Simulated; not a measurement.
# W4P4, r2SCAN: a self-consistent calculation at fixed positions

Program: an electronic-structure code (development build), plane waves with its own PAW datasets. The cell matches entry 9008943 of the Crystallography Open Database, at 0.978 times its volume per atom.

## Input

Lengths are in Å, energies in eV and positions fractional. Keys for the starting density, mixing and convergence are left out.

```yaml
crystal:
  lattice:
    - [6.17298, 0.0, 0.0]
    - [0.0, 5.674695, 0.0]
    - [0.0, 0.0, 3.214039]
  atoms:
    - { symbol: W, position: [0.175, 0.0, 0.25] }
    - { symbol: W, position: [0.825, 0.0, 0.75] }
    - { symbol: W, position: [0.675, 0.5, 0.75] }
    - { symbol: W, position: [0.325, 0.5, 0.25] }
    - { symbol: P, position: [0.62, 0.2, 0.25] }
    - { symbol: P, position: [0.38, 0.8, 0.75] }
    - { symbol: P, position: [0.12, 0.3, 0.75] }
    - { symbol: P, position: [0.88, 0.7, 0.25] }
kpoints:
  mp_grid: { grid: [3, 3, 6], shift: [0.5, 0.0, 0.0] }
magnetization:
  spin_polarized: false
scf:
  occupations: { method: fermi_dirac }
  lower_state_search: "off"
hamiltonian:
  pseudopotentials: { kind: paw }
  xc: r2scan
basis:
  ecutwfc: 500
```

## Result

- Free energy: -44626.2205 eV per cell, -5578.2776 eV per atom (its zero depends on the PAW datasets)
- Energy extrapolated to zero smearing: -44626.1613 eV per cell
- Valence electrons: 76
- k-points at the start of the run: 16
- Spin: not polarised

Electrons near each atom are the smooth valence density's integral over a sphere (radii in Å: W 1.40, P 1.39). The spheres may overlap, only waves up to 11 Å⁻¹ are summed, and the values aren't ionic charges.

| Atom | Electrons |
|---|---|
| W 1 | 13.07 |
| W 2 | 13.07 |
| W 3 | 13.07 |
| W 4 | 13.07 |
| P 5 | 5.45 |
| P 6 | 5.45 |
| P 7 | 5.45 |
| P 8 | 5.45 |

Long-wave Fourier components of the smooth valence density, as its integral over the cell times exp(-iG·r), in electrons:

| h k l | d, Å | Re | Im |
|---|---|---|---|
| 1 1 0 | 4.178 | 15.3 | 0.00 |
| 1 -1 0 | 4.178 | 15.3 | 0.00 |
| 2 0 0 | 3.087 | -17.4 | 0.00 |
| 1 0 1 | 2.851 | -20.4 | 0.00 |
| 1 0 -1 | 2.851 | 20.4 | 0.00 |
| 0 2 0 | 2.837 | 22.5 | 0.00 |
| 2 1 0 | 2.711 | -5.26 | 0.00 |
| 2 -1 0 | 2.711 | 5.26 | 0.00 |
| 1 2 0 | 2.578 | 1.91 | 0.00 |
| 1 -2 0 | 2.578 | -1.91 | 0.00 |
| 1 1 1 | 2.547 | 3.20 | 0.00 |
| 1 1 -1 | 2.547 | -3.20 | 0.00 |
| 1 -1 1 | 2.547 | -3.20 | 0.00 |
| 1 -1 -1 | 2.547 | 3.20 | 0.00 |

This state isn't known to be the ground state.
